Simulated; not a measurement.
# Tm2S4Tl2, PBE with on-site exact exchange: a self-consistent calculation at fixed positions

Program: an electronic-structure code (development build), plane waves with its own PAW datasets. The cell is a known structure type with other elements put in, at an estimated volume. It was generated, and needn't be a real material.

## Input

Lengths are in Å, energies in eV and positions fractional. Keys for the starting density, mixing and convergence are left out.

```yaml
crystal:
  lattice:
    - [0.0, 6.86478245, 0.0]
    - [3.96338383, 0.0, 0.0]
    - [-1.98169191, 1.14412707, 7.49640152]
  atoms:
    - { symbol: Tm, position: [0.0, 0.0, 0.0], spin: 2.0 }
    - { symbol: Tm, position: [0.5, 0.5, 0.0], spin: -2.0 }
    - { symbol: S, position: [0.368, 0.896, 0.792] }
    - { symbol: S, position: [0.868, 0.396, 0.792] }
    - { symbol: S, position: [0.132, 0.604, 0.208] }
    - { symbol: S, position: [0.632, 0.104, 0.208] }
    - { symbol: Tl, position: [0.25, 0.25, 0.5] }
    - { symbol: Tl, position: [0.75, 0.75, 0.5] }
kpoints:
  mp_grid: { grid: [3, 5, 3], shift: [0.5, 0.0, 0.0] }
magnetization:
  spin_polarized: true
scf:
  occupations: { method: fermi_dirac, width: 0.0349 }
hamiltonian:
  pseudopotentials: { kind: paw }
  xc: pbe
  hubbard:
    projectors: all-electron-ortho-atomic
    sites: [{ species: Tm, l: f, exx: { coeff: 0.3 } }]
basis:
  ecutwfc: 420
```

## Result

- Free energy: -52268.9996 eV per cell, -6533.6249 eV per atom (its zero depends on the PAW datasets)
- Energy extrapolated to zero smearing: -52268.9996 eV per cell
- Valence electrons: 96
- k-points at the start of the run: 23
- Spin: collinear
- Total spin moment of the cell: about 0.0 μB

Electrons near each atom are the smooth valence density's integral over a sphere (radii in Å: Tm 1.40, S 1.32, Tl 1.40). The spheres may overlap, only waves up to 11 Å⁻¹ are summed, and the values aren't ionic charges. The spin moments are the program's own, from other spheres that don't overlap.

| Atom | Electrons | Spin moment, μB |
|---|---|---|
| Tm 1 | 20.59 | 2.01 |
| Tm 2 | 20.59 | -2.01 |
| S 3 | 5.34 | 0.00 |
| S 4 | 5.34 | 0.00 |
| S 5 | 5.34 | 0.00 |
| S 6 | 5.34 | 0.00 |
| Tl 7 | 11.18 | 0.00 |
| Tl 8 | 11.18 | 0.00 |

Long-wave Fourier components of the smooth valence density, as its integral over the cell times exp(-iG·r), in electrons:

| h k l | d, Å | Re | Im |
|---|---|---|---|
| 0 0 1 | 7.496 | 24.8 | 0.00 |
| 0 0 2 | 3.748 | 39.0 | 0.00 |
| 2 0 0 | 3.393 | 16.3 | 0.00 |
| 1 1 0 | 3.393 | 16.3 | 0.00 |
| 1 -1 1 | 3.393 | 16.3 | 0.00 |
| 1 1 -1 | 3.283 | 35.6 | 0.00 |
| 1 -1 0 | 3.283 | 35.6 | 0.00 |
| 2 0 1 | 3.283 | 35.6 | 0.00 |
| 2 0 -1 | 2.930 | 53.8 | 0.00 |
| 1 1 1 | 2.930 | 53.8 | 0.00 |
| 1 -1 2 | 2.930 | 53.7 | 0.00 |
| 1 1 -2 | 2.729 | 13.0 | 0.00 |
| 1 -1 -1 | 2.729 | 13.0 | 0.00 |
| 2 0 2 | 2.729 | 13.0 | 0.00 |

This state isn't known to be the ground state. An open f shell has many self-consistent states, and a run often ends in a higher one.
